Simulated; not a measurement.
# CaAl2Ge2, a composed functional with spin-orbit coupling: a self-consistent calculation at fixed positions

Program: an electronic-structure code (development build), plane waves with its own PAW datasets. The cell is strained, with displaced atoms. It was generated, and needn't be a real material.

## Input

Lengths are in Å, energies in eV and positions fractional. Keys for the starting density, mixing and convergence are left out.

```yaml
crystal:
  lattice:
    - [4.148249, -0.001047, -0.032788]
    - [-2.075032, 3.56186, 0.044705]
    - [-0.05635, 0.056182, 7.110048]
  atoms:
    - { symbol: Ca, position: [0.999763, 0.034551, 0.024298] }
    - { symbol: Al, position: [0.366407, 0.663617, 0.65058] }
    - { symbol: Al, position: [0.721484, 0.366577, 0.386602] }
    - { symbol: Ge, position: [0.371528, 0.761721, 0.243106] }
    - { symbol: Ge, position: [0.677189, 0.374504, 0.719699] }
kpoints:
  mp_grid: { grid: [3, 3, 2], shift: [0, 0, 0] }
magnetization:
  noncollinear: true
  spin_orbit: true
scf:
  occupations: { method: fermi_dirac }
hamiltonian:
  pseudopotentials: { kind: paw_fr }
  xc:
    exchange: pbe
    correlation: pbe
    exx: { coeff: 0.227, omega: 0.187 }
basis:
  ecutwfc: 420
```

## Result

The hybrid ran on the mesh above. Its free energy and density were then corrected to a 5×5×3 mesh, by adding the change that a PBE run showed between the two meshes.

- Free energy: -11484.4536 eV per cell, -2296.8907 eV per atom (its zero depends on the PAW datasets)
- Valence electrons: 44
- k-points at the start of the run: 10
- Spin: spinor wavefunctions, with every site's spin moment under 0.01 μB

Electrons near each atom are the smooth valence density's integral over a sphere (radii in Å: Ca 1.40, Al 1.40, Ge 1.40). The spheres may overlap, only waves up to 11 Å⁻¹ are summed, and the values aren't ionic charges.

| Atom | Electrons |
|---|---|
| Ca 1 | 8.50 |
| Al 2 | 2.23 |
| Al 3 | 2.16 |
| Ge 4 | 13.21 |
| Ge 5 | 13.38 |

Long-wave Fourier components of the smooth valence density, as its integral over the cell times exp(-iG·r), in electrons:

| h k l | d, Å | Re | Im |
|---|---|---|---|
| 0 0 1 | 7.109 | 3.73 | -1.25 |
| 1 -1 0 | 3.585 | -6.35 | -1.83 |
| 1 0 0 | 3.584 | -6.55 | 2.12 |
| 0 1 0 | 3.561 | -1.57 | 1.84 |
| 0 0 2 | 3.554 | -14.7 | -6.80 |
| 1 -1 -1 | 3.229 | -8.89 | -0.35 |
| 1 0 -1 | 3.208 | 22.2 | -3.68 |
| 0 1 1 | 3.204 | 23.8 | -8.04 |
| 1 0 1 | 3.193 | -8.76 | -0.81 |
| 1 -1 1 | 3.173 | 21.5 | 7.19 |
| 0 1 -1 | 3.164 | -8.66 | 9.19 |
| 1 -1 -2 | 2.552 | 15.9 | 2.93 |
| 0 1 2 | 2.536 | 7.92 | -3.10 |
| 1 0 -2 | 2.531 | 12.0 | -1.59 |

This state isn't known to be the ground state.
